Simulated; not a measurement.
# CoSe2, a composed functional: a self-consistent calculation at fixed positions

Program: an electronic-structure code (development build), plane waves with its own PAW datasets. The cell is a known structure type with other elements put in, at an estimated volume. It was generated, and needn't be a real material.

## Input

Lengths are in Å, energies in eV and positions fractional. Keys for the starting density, mixing and convergence are left out.

```yaml
crystal:
  lattice:
    - [1.744975, 3.022382, 0.0]
    - [-1.744975, 3.022382, 0.0]
    - [0.0, 0.0, 5.775079]
  atoms:
    - { symbol: Co, position: [0.0, 0.0, 0.0] }
    - { symbol: Se, position: [0.33333, 0.33334, 0.25] }
    - { symbol: Se, position: [0.66667, 0.66666, 0.75] }
kpoints:
  mp_grid: { grid: [6, 6, 3], shift: [0.0, 0.0, 0.0] }
magnetization:
  spin_polarized: false
scf:
  occupations: { method: fermi_dirac, width: 0.0652 }
  lower_state_search: "off"
hamiltonian:
  pseudopotentials: { kind: paw }
  xc: { exchange: { rpbe: 0.28, b88: 0.72 }, correlation: lyp }
basis:
  ecutwfc: 420
```

## Result

- Free energy: -16091.5020 eV per cell, -5363.8340 eV per atom (its zero depends on the PAW datasets)
- Energy extrapolated to zero smearing: -16091.4863 eV per cell
- Valence electrons: 49
- k-points at the start of the run: 17
- Spin: not polarised

Electrons near each atom are the smooth valence density's integral over a sphere (radii in Å: Co 1.39, Se 1.40). The spheres may overlap, only waves up to 11 Å⁻¹ are summed, and the values aren't ionic charges.

| Atom | Electrons |
|---|---|
| Co 1 | 16.68 |
| Se 2 | 14.89 |
| Se 3 | 14.89 |

Long-wave Fourier components of the smooth valence density, as the integral over the cell of the density times exp(-iG·r), in electrons:

| h k l | d, Å | Re | Im |
|---|---|---|---|
| 0 0 1 | 5.775 | 15.5 | 0.00 |
| 1 0 0 | 3.022 | 1.74 | 0.00 |
| 0 1 0 | 3.022 | 1.74 | 0.00 |
| 1 1 0 | 3.022 | 1.74 | 0.00 |
| 0 0 2 | 2.888 | -8.78 | 0.00 |
| 1 0 1 | 2.678 | -5.58 | 0.00 |
| 1 0 -1 | 2.678 | 29.2 | 0.00 |
| 0 1 1 | 2.678 | -5.58 | 0.00 |
| 0 1 -1 | 2.678 | 29.2 | 0.00 |
| 1 1 1 | 2.678 | 29.2 | 0.00 |
| 1 1 -1 | 2.678 | -5.58 | 0.00 |
| 1 0 2 | 2.088 | 18.0 | 0.00 |
| 1 0 -2 | 2.088 | 18.0 | 0.00 |
| 0 1 2 | 2.088 | 18.0 | 0.00 |

This state isn't known to be the ground state. Spin polarisation was switched off, and a magnetic state may lie much lower.
